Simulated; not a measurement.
# Sr2O3Ir, r2SCAN: a self-consistent calculation at fixed positions

Program: an electronic-structure code (development build), plane waves with its own PAW datasets. The cell is a known structure type with other elements put in, at an estimated volume. It was generated, and needn't be a real material.

## Input

Lengths are in Å, energies in eV and positions fractional. Keys for the starting density, mixing and convergence are left out.

```yaml
crystal:
  lattice:
    - [2.515332, 2.577068, 0.0]
    - [2.515332, -2.577068, 0.0]
    - [1.591864, 0.0, -11.255454]
  atoms:
    - { symbol: Sr, position: [0.433, 0.433, 0.728] }
    - { symbol: Sr, position: [0.567, 0.567, 0.272] }
    - { symbol: O, position: [0.0, 0.0, 0.657] }
    - { symbol: O, position: [0.0, 0.0, 0.343] }
    - { symbol: Ir, position: [0.0, 0.0, 0.5] }
    - { symbol: O, position: [0.5, 0.5, 0.5] }
kpoints:
  mp_grid: { grid: [5, 5, 2], shift: [0.0, 0.0, 0.0] }
magnetization:
  spin_polarized: false
scf:
  occupations: { method: fermi_dirac }
  lower_state_search: "off"
hamiltonian:
  pseudopotentials: { kind: paw }
  xc: r2scan
basis:
  ecutwfc: 500
```

## Result

- Free energy: -20763.8012 eV per cell, -3460.6335 eV per atom (its zero depends on the PAW datasets)
- Energy extrapolated to zero smearing: -20763.6718 eV per cell
- Valence electrons: 55
- k-points at the start of the run: 18
- Spin: not polarised

Electrons near each atom are the smooth valence density's integral over a sphere (radii in Å: Sr 1.40, O 0.95, Ir 1.40). The spheres may overlap, only waves up to 11 Å⁻¹ are summed, and the values aren't ionic charges.

| Atom | Electrons |
|---|---|
| Sr 1 | 8.04 |
| Sr 2 | 8.04 |
| O 3 | 5.82 |
| O 4 | 5.82 |
| Ir 5 | 16.52 |
| O 6 | 5.48 |

Long-wave Fourier components of the smooth valence density, as its integral over the cell times exp(-iG·r), in electrons:

| h k l | d, Å | Re | Im |
|---|---|---|---|
| 0 0 1 | 11.255 | -31.3 | 0.00 |
| 0 0 2 | 5.628 | 1.23 | 0.00 |
| 0 0 3 | 3.752 | -1.90 | 0.00 |
| 0 1 0 | 3.582 | 6.29 | 0.00 |
| 1 0 0 | 3.582 | 6.29 | 0.00 |
| 0 1 1 | 3.517 | -5.97 | 0.00 |
| 1 0 1 | 3.517 | -5.97 | 0.00 |
| 0 1 -1 | 3.318 | -14.1 | 0.00 |
| 1 0 -1 | 3.318 | -14.1 | 0.00 |
| 0 1 2 | 3.170 | 9.52 | 0.00 |
| 1 0 2 | 3.170 | 9.52 | 0.00 |
| 0 1 -2 | 2.893 | 10.4 | 0.00 |
| 1 0 -2 | 2.893 | 10.4 | 0.00 |
| 0 0 4 | 2.814 | 15.2 | 0.00 |

This state isn't known to be the ground state.
